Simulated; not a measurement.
# CrO3Ca, PBE +U: a self-consistent calculation at fixed positions

Program: an electronic-structure code (development build), plane waves with its own PAW datasets. The cell is a known structure type with other elements put in, at an estimated volume. It was generated, and needn't be a real material.

## Input

Lengths are in Å, energies in eV and positions fractional. Keys for the starting density, mixing and convergence are left out.

```yaml
crystal:
  lattice:
    - [3.90037814, 0.0, 0.0]
    - [0.0, 3.90037814, 0.0]
    - [0.0, 0.0, 3.90037814]
  atoms:
    - { symbol: Cr, position: [0.0, 0.0, 0.0], spin: 2.0 }
    - { symbol: O, position: [0.5, 0.0, 0.0] }
    - { symbol: O, position: [0.0, 0.5, 0.0] }
    - { symbol: O, position: [0.0, 0.0, 0.5] }
    - { symbol: Ca, position: [0.5, 0.5, 0.5] }
kpoints:
  mp_grid: { grid: [5, 5, 5], shift: [0.5, 0.5, 0.5] }
magnetization:
  spin_polarized: true
scf:
  occupations: { method: fermi_dirac }
hamiltonian:
  pseudopotentials: { kind: paw }
  xc: pbe
  hubbard:
    projectors: all-electron-ortho-atomic
    sites: [{ species: Cr, l: d, u_eff: 1.87 }]
basis:
  ecutwfc: 420
```

## Result

- Free energy: -6899.3206 eV per cell, -1379.8641 eV per atom (its zero depends on the PAW datasets)
- Energy extrapolated to zero smearing: -6899.2714 eV per cell
- Valence electrons: 42
- k-points at the start of the run: 10
- Spin: collinear
- Total spin moment of the cell: about 2.0 μB

Electrons near each atom are the smooth valence density's integral over a sphere (radii in Å: Cr 1.40, O 0.95, Ca 1.40). The spheres may overlap, only waves up to 11 Å⁻¹ are summed, and the values aren't ionic charges. The spin moments are the program's own, from other spheres that don't overlap.

| Atom | Electrons | Spin moment, μB |
|---|---|---|
| Cr 1 | 14.26 | 1.83 |
| O 2 | 5.67 | -0.07 |
| O 3 | 5.67 | -0.07 |
| O 4 | 5.67 | -0.07 |
| Ca 5 | 8.31 | 0.01 |

Eigenvalues of the Hubbard occupation matrices (spin up; spin down):

- Cr 1 3d: 0.38 0.38 0.83 0.83 0.83; 0.17 0.17 0.17 0.30 0.30

Long-wave Fourier components of the smooth valence density, as the integral over the cell of the density times exp(-iG·r), in electrons:

| h k l | d, Å | Re | Im |
|---|---|---|---|
| 0 0 1 | 3.900 | 8.98 | 0.00 |
| 0 1 0 | 3.900 | 8.98 | 0.00 |
| 1 0 0 | 3.900 | 8.98 | 0.00 |
| 0 1 1 | 2.758 | 9.61 | 0.00 |
| 0 1 -1 | 2.758 | 9.61 | 0.00 |
| 1 0 1 | 2.758 | 9.61 | 0.00 |
| 1 0 -1 | 2.758 | 9.61 | 0.00 |
| 1 1 0 | 2.758 | 9.61 | 0.00 |
| 1 -1 0 | 2.758 | 9.61 | 0.00 |
| 1 1 1 | 2.252 | -7.34 | 0.00 |
| 1 1 -1 | 2.252 | -7.34 | 0.00 |
| 1 -1 1 | 2.252 | -7.34 | 0.00 |
| 1 -1 -1 | 2.252 | -7.34 | 0.00 |
| 0 0 2 | 1.950 | 18.5 | 0.00 |

This state isn't known to be the ground state.
